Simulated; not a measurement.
# Mg2As2Ba, r2SCAN: a self-consistent calculation at fixed positions

Program: an electronic-structure code (development build), plane waves with its own PAW datasets. The cell is a known structure type with other elements put in, then strained and with its atoms displaced. It was generated, and needn't be a real material.

## Input

Lengths are in Å, energies in eV and positions fractional. Keys for the starting density, mixing and convergence are left out.

```yaml
crystal:
  lattice:
    - [2.205622, 3.754553, 0.049541]
    - [-2.258679, 3.785186, 0.02991]
    - [0.033335, 0.077894, 7.452533]
  atoms:
    - { symbol: Mg, position: [0.311383, 0.42079, 0.580429] }
    - { symbol: Mg, position: [0.70852, 0.675317, 0.352782] }
    - { symbol: As, position: [0.338384, 0.416061, 0.279727] }
    - { symbol: As, position: [0.709831, 0.652171, 0.782184] }
    - { symbol: Ba, position: [0.020165, 0.964824, 0.958754] }
kpoints:
  mp_grid: { grid: [5, 5, 3], shift: [0.5, 0.0, 0.5] }
magnetization:
  spin_polarized: false
scf:
  occupations: { method: fermi_dirac }
  lower_state_search: "off"
hamiltonian:
  pseudopotentials: { kind: paw }
  xc: r2scan
basis:
  ecutwfc: 500
```

## Result

- Free energy: -19549.7871 eV per cell, -3909.9574 eV per atom (its zero depends on the PAW datasets)
- Energy extrapolated to zero smearing: -19549.7871 eV per cell
- Valence electrons: 60
- k-points at the start of the run: 38
- Spin: not polarised

Electrons near each atom are the smooth valence density's integral over a sphere (radii in Å: Mg 1.40, As 1.40, Ba 1.40). The spheres may overlap, only waves up to 11 Å⁻¹ are summed, and the values aren't ionic charges.

| Atom | Electrons |
|---|---|
| Mg 1 | 9.14 |
| Mg 2 | 9.04 |
| As 3 | 14.41 |
| As 4 | 14.31 |
| Ba 5 | 7.52 |

Long-wave Fourier components of the smooth valence density, as its integral over the cell times exp(-iG·r), in electrons:

| h k l | d, Å | Re | Im |
|---|---|---|---|
| 0 0 1 | 7.451 | -5.52 | -0.80 |
| 0 1 0 | 3.865 | -22.5 | 8.00 |
| 1 0 0 | 3.817 | -9.10 | 1.01 |
| 1 1 0 | 3.769 | -8.94 | 5.80 |
| 0 0 2 | 3.725 | -15.3 | 12.1 |
| 0 1 1 | 3.435 | 4.87 | 6.64 |
| 0 1 -1 | 3.427 | 19.9 | -0.87 |
| 1 0 1 | 3.423 | -2.25 | 9.37 |
| 1 1 1 | 3.392 | 18.0 | -9.08 |
| 1 0 -1 | 3.372 | 18.6 | 0.85 |
| 1 1 -1 | 3.335 | -4.71 | -4.63 |
| 1 0 2 | 2.691 | -3.78 | -7.28 |
| 0 1 2 | 2.686 | 2.39 | -7.21 |
| 0 1 -2 | 2.678 | 22.5 | -3.77 |

This state isn't known to be the ground state.
